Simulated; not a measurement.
# LuSnAu, PBE: a self-consistent calculation at fixed positions

Program: an electronic-structure code (development build), plane waves with its own PAW datasets. The cell is a crystal's, with a point defect. It was generated, and needn't be a real material.

## Input

Lengths are in Å, energies in eV and positions fractional. Keys for the starting density, mixing and convergence are left out.

```yaml
crystal:
  lattice:
    - [0.02585, 3.307538, 3.300122]
    - [3.285896, 0.032569, 3.293403]
    - [3.300587, 3.315509, 0.017878]
  atoms:
    - { symbol: Lu, position: [0.995868, 0.996523, 0.007128] }
    - { symbol: Sn, position: [0.485099, 0.50645, 0.509201] }
    - { symbol: Au, position: [0.247488, 0.264538, 0.234806] }
kpoints:
  mp_grid: { grid: [5, 5, 5], shift: [0.5, 0.5, 0.0] }
magnetization:
  spin_polarized: false
scf:
  occupations: { method: fermi_dirac }
  lower_state_search: "off"
hamiltonian:
  pseudopotentials: { kind: paw }
  xc: pbe
basis:
  ecutwfc: 420
```

## Result

- Free energy: -33908.2619 eV per cell, -11302.7540 eV per atom (its zero depends on the PAW datasets)
- Energy extrapolated to zero smearing: -33908.2579 eV per cell
- Valence electrons: 58
- k-points at the start of the run: 63
- Spin: not polarised

Electrons near each atom are the smooth valence density's integral over a sphere (radii in Å: Lu 1.40, Sn 1.40, Au 1.40). The spheres may overlap, only waves up to 11 Å⁻¹ are summed, and the values aren't ionic charges.

| Atom | Electrons |
|---|---|
| Lu 1 | 22.92 |
| Sn 2 | 12.34 |
| Au 3 | 18.08 |

Long-wave Fourier components of the smooth valence density, as the integral over the cell of the density times exp(-iG·r), in electrons:

| h k l | d, Å | Re | Im |
|---|---|---|---|
| 1 1 1 | 3.826 | 9.31 | 14.1 |
| 0 0 1 | 3.798 | 10.9 | -14.2 |
| 1 0 0 | 3.786 | 9.82 | -14.3 |
| 0 1 0 | 3.776 | 8.28 | -13.0 |
| 1 0 1 | 3.295 | 14.3 | -1.43 |
| 1 1 0 | 3.288 | 14.2 | 2.29 |
| 0 1 1 | 3.280 | 14.2 | -1.32 |
| 1 1 2 | 2.339 | 29.5 | 0.02 |
| 2 1 1 | 2.336 | 29.5 | 1.29 |
| 1 2 1 | 2.326 | 29.4 | -0.56 |
| 0 1 -1 | 2.319 | 29.2 | -0.57 |
| 1 0 -1 | 2.318 | 29.2 | 1.25 |
| 1 -1 0 | 2.311 | 29.1 | 1.82 |
| 2 1 2 | 1.997 | 8.29 | -7.17 |

This state isn't known to be the ground state.
